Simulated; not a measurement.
# Si2Pt6Na2, PBE: a self-consistent calculation at fixed positions

Program: an electronic-structure code (development build), plane waves with its own PAW datasets. The cell is a known structure type with other elements put in, then strained and with its atoms displaced. It was generated, and needn't be a real material.

## Input

Lengths are in Å, energies in eV and positions fractional. Keys for the starting density, mixing and convergence are left out.

```yaml
crystal:
  lattice:
    - [2.781783, 4.790037, 0.018718]
    - [-2.87255, 4.842441, 0.02297]
    - [-0.004219, 0.023882, 5.802538]
  atoms:
    - { symbol: Si, position: [0.355598, 0.316491, 0.515143] }
    - { symbol: Si, position: [0.614531, 0.67762, 0.511386] }
    - { symbol: Pt, position: [0.553962, 0.4834, 0.259138] }
    - { symbol: Pt, position: [0.498844, 0.972949, 0.207547] }
    - { symbol: Pt, position: [0.033532, 0.505901, 0.242864] }
    - { symbol: Pt, position: [0.023725, 0.473332, 0.737965] }
    - { symbol: Pt, position: [0.52425, 0.950244, 0.750171] }
    - { symbol: Pt, position: [0.507568, 0.512673, 0.786334] }
    - { symbol: Na, position: [0.009177, 0.986107, 0.029226] }
    - { symbol: Na, position: [0.97205, 0.980329, 0.485637] }
kpoints:
  mp_grid: { grid: [4, 4, 3], shift: [0.0, 0.5, 0.0] }
magnetization:
  spin_polarized: false
scf:
  occupations: { method: fermi_dirac }
  lower_state_search: "off"
hamiltonian:
  pseudopotentials: { kind: paw }
  xc: pbe
basis:
  ecutwfc: 420
```

## Result

- Free energy: -79382.4971 eV per cell, -7938.2497 eV per atom (its zero depends on the PAW datasets)
- Energy extrapolated to zero smearing: -79382.4499 eV per cell
- Valence electrons: 134
- k-points at the start of the run: 24
- Spin: not polarised

Electrons near each atom are the smooth valence density's integral over a sphere (radii in Å: Si 1.40, Pt 1.40, Na 1.40). The spheres may overlap, only waves up to 11 Å⁻¹ are summed, and the values aren't ionic charges.

| Atom | Electrons |
|---|---|
| Si 1 | 5.28 |
| Si 2 | 6.80 |
| Pt 3 | 17.56 |
| Pt 4 | 17.20 |
| Pt 5 | 17.15 |
| Pt 6 | 17.34 |
| Pt 7 | 17.62 |
| Pt 8 | 17.45 |
| Na 9 | 8.44 |
| Na 10 | 8.43 |

Long-wave Fourier components of the smooth valence density, as its integral over the cell times exp(-iG·r), in electrons:

| h k l | d, Å | Re | Im |
|---|---|---|---|
| 0 0 1 | 5.802 | 0.44 | -1.59 |
| 0 1 0 | 4.916 | -16.7 | 6.39 |
| 1 0 0 | 4.836 | -16.7 | 3.02 |
| 1 1 0 | 4.816 | -15.5 | -4.55 |
| 0 1 1 | 3.761 | 1.78 | -0.81 |
| 0 1 -1 | 3.741 | 4.44 | 2.44 |
| 1 1 1 | 3.721 | 2.85 | -5.30 |
| 1 0 1 | 3.721 | -2.53 | -4.36 |
| 1 0 -1 | 3.709 | -4.41 | 1.15 |
| 1 1 -1 | 3.690 | -1.27 | 0.55 |
| 0 0 2 | 2.901 | -45.9 | -3.64 |
| 1 -1 0 | 2.827 | -5.04 | 6.89 |
| 1 2 0 | 2.814 | -5.05 | -2.00 |
| 2 1 0 | 2.769 | -3.79 | 18.1 |

This state isn't known to be the ground state.
